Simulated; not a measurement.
# ReCo, PBE: a self-consistent calculation at fixed positions

Program: an electronic-structure code (development build), plane waves with its own PAW datasets. The cell is a known structure type with other elements put in, then strained and with its atoms displaced. It was generated, and needn't be a real material.

## Input

Lengths are in Å, energies in eV and positions fractional. Keys for the starting density, mixing and convergence are left out.

```yaml
crystal:
  lattice:
    - [3.036462, 0.007956, 0.00282]
    - [0.007956, 3.05471, 0.009994]
    - [0.00282, 0.009994, 3.023969]
  atoms:
    - { symbol: Re, position: [0.983169, 0.029541, 0.951744] }
    - { symbol: Co, position: [0.539949, 0.501442, 0.509604] }
kpoints:
  mp_grid: { grid: [6, 6, 6], shift: [0.0, 0.0, 0.5] }
magnetization:
  spin_polarized: false
scf:
  occupations: { method: fermi_dirac }
  lower_state_search: "off"
hamiltonian:
  pseudopotentials: { kind: paw }
  xc: pbe
basis:
  ecutwfc: 420
```

## Result

- Free energy: -15993.3411 eV per cell, -7996.6705 eV per atom (its zero depends on the PAW datasets)
- Energy extrapolated to zero smearing: -15993.2799 eV per cell
- Valence electrons: 32
- k-points at the start of the run: 108
- Spin: not polarised

Electrons near each atom are the smooth valence density's integral over a sphere (radii in Å: Re 1.40, Co 1.39). The spheres may overlap, only waves up to 11 Å⁻¹ are summed, and the values aren't ionic charges.

| Atom | Electrons |
|---|---|
| Re 1 | 13.60 |
| Co 2 | 17.03 |

Long-wave Fourier components of the smooth valence density, as its integral over the cell times exp(-iG·r), in electrons:

| h k l | d, Å | Re | Im |
|---|---|---|---|
| 0 1 0 | 3.055 | -4.53 | -1.45 |
| 1 0 0 | 3.036 | -4.05 | 4.08 |
| 0 0 1 | 3.024 | -4.78 | 3.28 |
| 1 1 0 | 2.159 | 14.9 | -3.02 |
| 0 1 1 | 2.156 | 15.2 | -0.10 |
| 1 -1 0 | 2.148 | 14.7 | -0.96 |
| 1 0 1 | 2.145 | 14.3 | -1.08 |
| 0 1 -1 | 2.142 | 14.6 | -1.86 |
| 1 0 -1 | 2.141 | 14.9 | -2.91 |
| 1 1 1 | 1.762 | -4.61 | 3.43 |
| 1 -1 -1 | 1.754 | -4.82 | 1.48 |
| 1 1 -1 | 1.752 | -5.04 | 0.38 |
| 1 -1 1 | 1.748 | -5.13 | 4.41 |
| 0 2 0 | 1.527 | 9.49 | -1.00 |

This state isn't known to be the ground state.
